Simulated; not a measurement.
# O12Si4Cu4, PBE +U: a self-consistent calculation at fixed positions

Program: an electronic-structure code (development build), plane waves with its own PAW datasets. The cell is a known structure type with other elements put in, at an estimated volume. It was generated, and needn't be a real material.

## Input

Lengths are in Å, energies in eV and positions fractional. Keys for the starting density, mixing and convergence are left out.

```yaml
crystal:
  lattice:
    - [4.75619251, 8.37918096, 0.0]
    - [0.0, 8.37918096, 2.91636458]
    - [4.75619251, 0.0, 2.91636458]
  atoms:
    - { symbol: O, position: [0.4333, 0.6497, 0.8503] }
    - { symbol: O, position: [0.9333, 0.1497, 0.3503] }
    - { symbol: O, position: [0.0667, 0.8503, 0.6497] }
    - { symbol: O, position: [0.5667, 0.3503, 0.1497] }
    - { symbol: O, position: [0.1003, 0.3167, 0.1833] }
    - { symbol: O, position: [0.6003, 0.8167, 0.6833] }
    - { symbol: O, position: [0.3997, 0.1833, 0.3167] }
    - { symbol: O, position: [0.8997, 0.6833, 0.8167] }
    - { symbol: Si, position: [0.4122, 0.8378, 0.6622] }
    - { symbol: Si, position: [0.9122, 0.3378, 0.1622] }
    - { symbol: Si, position: [0.0878, 0.6622, 0.8378] }
    - { symbol: Si, position: [0.5878, 0.1622, 0.3378] }
    - { symbol: O, position: [0.057, 0.193, 0.807] }
    - { symbol: O, position: [0.557, 0.693, 0.307] }
    - { symbol: O, position: [0.443, 0.307, 0.693] }
    - { symbol: O, position: [0.943, 0.807, 0.193] }
    - { symbol: Cu, position: [0.25, 0.75, 0.25], spin: 1.0 }
    - { symbol: Cu, position: [0.75, 0.25, 0.75], spin: 1.0 }
    - { symbol: Cu, position: [0.0, 0.5, 0.5], spin: 1.0 }
    - { symbol: Cu, position: [0.5, 0.0, 0.0], spin: 1.0 }
kpoints:
  mp_grid: { grid: [4, 4, 4], shift: [0.0, 0.0, 0.0] }
magnetization:
  spin_polarized: true
scf:
  occupations: { method: cold, width: 0.1726 }
hamiltonian:
  pseudopotentials: { kind: paw }
  xc: pbe
  hubbard:
    projectors: all-electron-ortho-atomic
    sites: [{ species: Cu, l: d, u_eff: 4.29 }]
basis:
  ecutwfc: 420
```

## Result

- Free energy: -35855.1254 eV per cell, -1792.7563 eV per atom (its zero depends on the PAW datasets)
- Energy extrapolated to zero smearing: -35855.1254 eV per cell
- Valence electrons: 164
- k-points at the start of the run: 36 (the crystal's symmetry wasn't imposed)
- Spin: collinear
- Total spin moment of the cell: about 0.0 μB

Electrons near each atom are the smooth valence density's integral over a sphere (radii in Å: O 0.95, Si 1.40, Cu 1.40). The spheres may overlap, only waves up to 11 Å⁻¹ are summed, and the values aren't ionic charges. The spin moments are the program's own, from other spheres that don't overlap.

| Atom | Electrons | Spin moment, μB |
|---|---|---|
| O 1 | 5.79 | 0.00 |
| O 2 | 5.79 | 0.00 |
| O 3 | 5.79 | 0.00 |
| O 4 | 5.79 | 0.00 |
| O 5 | 5.79 | 0.00 |
| O 6 | 5.79 | 0.00 |
| O 7 | 5.79 | 0.00 |
| O 8 | 5.79 | 0.00 |
| Si 9 | 5.48 | 0.00 |
| Si 10 | 5.48 | 0.00 |
| Si 11 | 5.48 | 0.00 |
| Si 12 | 5.48 | 0.00 |
| O 13 | 5.76 | -0.02 |
| O 14 | 5.76 | 0.02 |
| O 15 | 5.76 | 0.00 |
| O 16 | 5.76 | 0.00 |
| Cu 17 | 19.13 | 0.67 |
| Cu 18 | 19.13 | -0.67 |
| Cu 19 | 19.13 | -0.67 |
| Cu 20 | 19.13 | 0.67 |

Long-wave Fourier components of the smooth valence density, as its integral over the cell times exp(-iG·r), in electrons:

| h k l | d, Å | Re | Im |
|---|---|---|---|
| 1 0 1 | 4.756 | -54.2 | 0.00 |
| 2 2 0 | 4.190 | 58.0 | 0.00 |
| 0 1 -1 | 4.136 | 7.89 | 0.00 |
| 2 1 1 | 4.136 | -7.89 | 0.00 |
| 3 2 1 | 3.144 | -78.0 | 0.00 |
| 1 2 -1 | 3.144 | -78.0 | 0.00 |
| 0 1 1 | 2.916 | 36.2 | 0.00 |
| 1 1 2 | 2.486 | -37.3 | 0.00 |
| 1 -1 0 | 2.486 | -37.3 | 0.00 |
| 2 3 -1 | 2.409 | 40.0 | 0.00 |
| 4 3 1 | 2.409 | -40.0 | 0.00 |
| 2 1 -1 | 2.394 | 23.0 | 0.00 |
| 2 3 1 | 2.394 | 23.0 | 0.00 |
| 0 0 2 | 2.384 | -26.9 | 0.00 |

This state isn't known to be the ground state.
